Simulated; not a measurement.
# Cl10Nb4, r2SCAN: a self-consistent calculation at fixed positions

Program: an electronic-structure code (development build), plane waves with its own PAW datasets. The cell is a known structure type with other elements put in, at an estimated volume. It was generated, and needn't be a real material.

## Input

Lengths are in Å, energies in eV and positions fractional. Keys for the starting density, mixing and convergence are left out.

```yaml
crystal:
  lattice:
    - [0.0, 0.0, 6.50625563]
    - [1.92483794, -7.15860113, 0.0]
    - [8.4861305, 0.0, 3.25312832]
  atoms:
    - { symbol: Cl, position: [0.665, 0.969, 0.778] }
    - { symbol: Cl, position: [0.443, 0.531, 0.222] }
    - { symbol: Cl, position: [0.335, 0.031, 0.222] }
    - { symbol: Cl, position: [0.557, 0.469, 0.778] }
    - { symbol: Cl, position: [0.131, 0.625, 0.59] }
    - { symbol: Cl, position: [0.721, 0.875, 0.41] }
    - { symbol: Cl, position: [0.869, 0.375, 0.41] }
    - { symbol: Cl, position: [0.279, 0.125, 0.59] }
    - { symbol: Cl, position: [0.099, 0.75, 0.0] }
    - { symbol: Cl, position: [0.901, 0.25, 0.0] }
    - { symbol: Nb, position: [0.098, 0.751, 0.28] }
    - { symbol: Nb, position: [0.378, 0.749, 0.72] }
    - { symbol: Nb, position: [0.902, 0.249, 0.72] }
    - { symbol: Nb, position: [0.622, 0.251, 0.28] }
kpoints:
  mp_grid: { grid: [3, 3, 3], shift: [0.0, 0.5, 0.5] }
magnetization:
  spin_polarized: false
scf:
  occupations: { method: fermi_dirac }
  lower_state_search: "off"
hamiltonian:
  pseudopotentials: { kind: paw }
  xc: r2scan
basis:
  ecutwfc: 500
```

## Result

- Free energy: -29101.7432 eV per cell, -2078.6959 eV per atom (its zero depends on the PAW datasets)
- Energy extrapolated to zero smearing: -29101.4340 eV per cell
- Valence electrons: 122
- k-points at the start of the run: 10
- Spin: not polarised

Electrons near each atom are the smooth valence density's integral over a sphere (radii in Å: Cl 1.28, Nb 1.40). The spheres may overlap, only waves up to 11 Å⁻¹ are summed, and the values aren't ionic charges.

| Atom | Electrons |
|---|---|
| Cl 1 | 6.24 |
| Cl 2 | 6.24 |
| Cl 3 | 6.24 |
| Cl 4 | 6.24 |
| Cl 5 | 6.21 |
| Cl 6 | 6.21 |
| Cl 7 | 6.21 |
| Cl 8 | 6.21 |
| Cl 9 | 6.23 |
| Cl 10 | 6.23 |
| Nb 11 | 10.99 |
| Nb 12 | 10.99 |
| Nb 13 | 10.99 |
| Nb 14 | 10.99 |

Long-wave Fourier components of the smooth valence density, as its integral over the cell times exp(-iG·r), in electrons:

| h k l | d, Å | Re | Im |
|---|---|---|---|
| 0 0 1 | 8.195 | -12.9 | 0.00 |
| 1 0 0 | 6.047 | 0.34 | 0.00 |
| 1 0 1 | 6.047 | 0.34 | 0.00 |
| 1 1 1 | 4.854 | 29.4 | 0.00 |
| 1 -1 0 | 4.854 | -29.4 | 0.00 |
| 1 1 0 | 4.416 | 24.6 | 0.00 |
| 1 -1 1 | 4.416 | -24.6 | 0.00 |
| 1 0 2 | 4.184 | 1.83 | 0.00 |
| 1 0 -1 | 4.184 | 1.83 | 0.00 |
| 0 0 2 | 4.098 | -32.6 | 0.00 |
| 1 -1 -1 | 3.973 | 28.5 | 0.00 |
| 1 1 2 | 3.973 | -28.5 | 0.00 |
| 0 2 1 | 3.646 | 3.52 | 0.00 |
| 0 2 0 | 3.579 | -24.2 | 0.00 |

This state isn't known to be the ground state.
